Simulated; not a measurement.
# Zr4N4Br4, r2SCAN: a self-consistent calculation at fixed positions

Program: an electronic-structure code (development build), plane waves with its own PAW datasets. The cell is strained, with displaced atoms. It was generated, and needn't be a real material.

## Input

Lengths are in Å, energies in eV and positions fractional. Keys for the starting density, mixing and convergence are left out.

```yaml
crystal:
  lattice:
    - [4.171782, 0.095427, 0.063223]
    - [0.166047, 7.471571, -0.152337]
    - [0.13365, -0.185072, 9.036382]
  atoms:
    - { symbol: Zr, position: [0.984379, 0.261546, 0.096371] }
    - { symbol: Zr, position: [0.000895, 0.733127, 0.105703] }
    - { symbol: Zr, position: [0.498459, 0.013619, 0.904085] }
    - { symbol: Zr, position: [0.496194, 0.491216, 0.88567] }
    - { symbol: "N", position: [0.997318, 0.989098, 0.969554] }
    - { symbol: "N", position: [0.985653, 0.505553, 0.971093] }
    - { symbol: "N", position: [0.488094, 0.2447, 0.031711] }
    - { symbol: "N", position: [0.486567, 0.757165, 0.023046] }
    - { symbol: Br, position: [0.01823, 0.987056, 0.340227] }
    - { symbol: Br, position: [0.005144, 0.504663, 0.352541] }
    - { symbol: Br, position: [0.519798, 0.246658, 0.661234] }
    - { symbol: Br, position: [0.49862, 0.750312, 0.649186] }
kpoints:
  mp_grid: { grid: [4, 3, 2], shift: [0.5, 0.0, 0.0] }
magnetization:
  spin_polarized: false
scf:
  occupations: { method: fermi_dirac, width: 0.1233 }
  lower_state_search: "off"
hamiltonian:
  pseudopotentials: { kind: paw }
  xc: r2scan
basis:
  ecutwfc: 500
```

## Result

- Free energy: -29511.7065 eV per cell, -2459.3089 eV per atom (its zero depends on the PAW datasets)
- Energy extrapolated to zero smearing: -29511.7064 eV per cell
- Valence electrons: 96
- k-points at the start of the run: 12
- Spin: not polarised

Electrons near each atom are the smooth valence density's integral over a sphere (radii in Å: Zr 1.40, N 1.02, Br 1.40). The spheres may overlap, only waves up to 11 Å⁻¹ are summed, and the values aren't ionic charges.

| Atom | Electrons |
|---|---|
| Zr 1 | 10.01 |
| Zr 2 | 10.06 |
| Zr 3 | 10.17 |
| Zr 4 | 9.91 |
| N 5 | 4.92 |
| N 6 | 5.03 |
| N 7 | 5.05 |
| N 8 | 4.92 |
| Br 9 | 6.09 |
| Br 10 | 6.08 |
| Br 11 | 6.12 |
| Br 12 | 6.07 |

Long-wave Fourier components of the smooth valence density, as its integral over the cell times exp(-iG·r), in electrons:

| h k l | d, Å | Re | Im |
|---|---|---|---|
| 0 0 1 | 9.027 | 39.0 | 0.61 |
| 0 1 0 | 7.461 | -1.24 | -0.18 |
| 0 1 -1 | 5.873 | -1.61 | -1.57 |
| 0 1 1 | 5.636 | 1.54 | -1.59 |
| 0 0 2 | 4.514 | 18.6 | 0.52 |
| 1 0 0 | 4.167 | -0.02 | 0.04 |
| 0 1 -2 | 3.936 | 0.35 | -0.75 |
| 1 0 1 | 3.829 | -0.46 | -27.9 |
| 0 1 2 | 3.792 | 1.43 | 0.35 |
| 1 0 -1 | 3.739 | 0.69 | 27.6 |
| 0 2 0 | 3.731 | 0.01 | -0.25 |
| 1 1 0 | 3.712 | -0.33 | 1.25 |
| 1 -1 0 | 3.569 | -2.84 | -2.34 |
| 0 2 -1 | 3.500 | -0.48 | -7.08 |

This state isn't known to be the ground state.
